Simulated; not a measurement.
# ZnBr2, r2SCAN +U with spin-orbit coupling: a self-consistent calculation at fixed positions

Program: an electronic-structure code (development build), plane waves with its own PAW datasets. The cell is a known structure type with other elements put in, at an estimated volume. It was generated, and needn't be a real material.

## Input

Lengths are in Å, energies in eV and positions fractional. Keys for the starting density, mixing and convergence are left out.

```yaml
crystal:
  lattice:
    - [1.895926, 3.283839, 0.0]
    - [-1.895926, 3.283839, 0.0]
    - [0.0, -2.189223, 5.974162]
  atoms:
    - { symbol: Zn, position: [0.0, 0.0, 0.0] }
    - { symbol: Br, position: [0.25, 0.25, 0.75] }
    - { symbol: Br, position: [0.75, 0.75, 0.25] }
kpoints:
  mp_grid: { grid: [6, 6, 3], shift: [0.5, 0.5, 0.0] }
magnetization:
  noncollinear: true
  spin_orbit: true
scf:
  occupations: { method: fermi_dirac }
hamiltonian:
  pseudopotentials: { kind: paw_fr }
  xc: r2scan
  hubbard:
    projectors: all-electron-ortho-atomic
    sites: [{ species: Zn, l: d, u: 9.22, j: 0.46 }]
basis:
  ecutwfc: 500
```

## Result

- Free energy: -8905.1493 eV per cell, -2968.3831 eV per atom (its zero depends on the PAW datasets)
- Energy extrapolated to zero smearing: -8905.1493 eV per cell
- Valence electrons: 26
- k-points at the start of the run: 33
- Spin: spinor wavefunctions, with every site's spin moment under 0.01 μB

Electrons near each atom are the smooth valence density's integral over a sphere (radii in Å: Zn 1.40, Br 1.40). The spheres may overlap, only waves up to 11 Å⁻¹ are summed, and the values aren't ionic charges.

| Atom | Electrons |
|---|---|
| Zn 1 | 10.97 |
| Br 2 | 6.12 |
| Br 3 | 6.12 |

Eigenvalues of the Hubbard occupation matrices (spin and orbital together):

- Zn 1 3d: 1.00 1.00 1.00 1.00 1.00 1.00 1.00 1.00 1.00 1.00

Long-wave Fourier components of the smooth valence density, as its integral over the cell times exp(-iG·r), in electrons:

| h k l | d, Å | Re | Im |
|---|---|---|---|
| 0 0 1 | 5.974 | 10.6 | 0.00 |
| 0 1 0 | 3.230 | 8.67 | 0.00 |
| 1 0 0 | 3.230 | 8.67 | 0.00 |
| 1 1 -1 | 3.230 | 8.67 | 0.00 |
| 0 1 -1 | 3.083 | 2.45 | 0.00 |
| 1 1 0 | 3.083 | 2.45 | 0.00 |
| 1 0 -1 | 3.083 | 2.45 | 0.00 |
| 0 0 2 | 2.987 | 2.71 | 0.00 |
| 0 1 1 | 2.649 | 12.2 | 0.00 |
| 1 0 1 | 2.649 | 12.2 | 0.00 |
| 1 1 -2 | 2.649 | 12.2 | 0.00 |
| 1 1 1 | 2.421 | 7.32 | 0.00 |
| 0 1 -2 | 2.421 | 7.32 | 0.00 |
| 1 0 -2 | 2.421 | 7.32 | 0.00 |

This state isn't known to be the ground state.
